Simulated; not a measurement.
# Cr2F6, LDA +U: a self-consistent calculation at fixed positions

Program: an electronic-structure code (development build), plane waves with its own PAW datasets. The cell is strained, with displaced atoms. It was generated, and needn't be a real material.

## Input

Lengths are in Å, energies in eV and positions fractional. Keys for the starting density, mixing and convergence are left out.

```yaml
crystal:
  lattice:
    - [4.792733, 0.045732, 0.002036]
    - [-2.381264, 1.309823, 4.353088]
    - [2.356762, -4.072883, 0.031217]
  atoms:
    - { symbol: Cr, position: [0.035694, 0.011444, 0.972142], spin: 3.0 }
    - { symbol: Cr, position: [0.500404, 0.516509, 0.535779], spin: -3.0 }
    - { symbol: F, position: [0.874217, 0.73729, 0.256476], spin: 0.0 }
    - { symbol: F, position: [0.241788, 0.756083, 0.606224], spin: 0.0 }
    - { symbol: F, position: [0.604087, 0.748483, 0.920988], spin: 0.0 }
    - { symbol: F, position: [0.098312, 0.241999, 0.74271], spin: 0.0 }
    - { symbol: F, position: [0.774664, 0.250884, 0.366333], spin: 0.0 }
    - { symbol: F, position: [0.436323, 0.269806, 0.077193], spin: 0.0 }
kpoints:
  mp_grid: { grid: [5, 4, 5], shift: [0.5, 0.5, 0.0] }
magnetization:
  spin_polarized: true
scf:
  occupations: { method: fermi_dirac, width: 0.1383 }
hamiltonian:
  pseudopotentials: { kind: paw }
  xc: lda
  hubbard:
    projectors: all-electron-ortho-atomic
    sites:
      - { species: Cr, l: d, u_eff: 1.74 }
      - { species: F, l: p, u_eff: 0.0 }
    v: [{ species: [Cr, F], l: [d, p], v: 0.59, r_cut: 2.131 }]
basis:
  ecutwfc: 420
```

## Result

- Free energy: -11410.6419 eV per cell, -1426.3302 eV per atom (its zero depends on the PAW datasets)
- Energy extrapolated to zero smearing: -11410.6415 eV per cell
- Valence electrons: 70
- k-points at the start of the run: 50
- Spin: collinear
- Total spin moment of the cell: about 0.0 μB

Electrons near each atom are the smooth valence density's integral over a sphere (radii in Å: Cr 1.40, F 0.96). The spheres may overlap, only waves up to 11 Å⁻¹ are summed, and the values aren't ionic charges. The spin moments are the program's own, from other spheres that don't overlap.

| Atom | Electrons | Spin moment, μB |
|---|---|---|
| Cr 1 | 14.76 | 2.17 |
| Cr 2 | 14.36 | -2.23 |
| F 3 | 6.74 | -0.02 |
| F 4 | 6.76 | 0.03 |
| F 5 | 6.74 | -0.03 |
| F 6 | 6.78 | 0.01 |
| F 7 | 6.72 | 0.01 |
| F 8 | 6.69 | 0.02 |

Long-wave Fourier components of the smooth valence density, as its integral over the cell times exp(-iG·r), in electrons:

| h k l | d, Å | Re | Im |
|---|---|---|---|
| 0 1 0 | 4.364 | -0.77 | 0.35 |
| 1 0 0 | 3.967 | -0.21 | -0.22 |
| 0 0 1 | 3.925 | 1.49 | 3.43 |
| 1 -1 1 | 3.905 | 1.42 | 1.77 |
| 1 -1 0 | 3.528 | 22.3 | -0.49 |
| 1 0 1 | 3.489 | 22.3 | -0.50 |
| 0 1 -1 | 3.449 | 20.4 | -3.12 |
| 0 1 1 | 2.575 | 13.8 | -1.34 |
| 1 1 0 | 2.567 | 15.2 | -4.22 |
| 1 -2 1 | 2.548 | 14.6 | 0.37 |
| 2 -1 1 | 2.396 | 3.33 | -1.77 |
| 1 0 -1 | 2.392 | -3.37 | -0.25 |
| 1 -1 2 | 2.353 | 4.50 | -1.27 |
| 1 -2 0 | 2.224 | -1.02 | -1.88 |

This state isn't known to be the ground state.
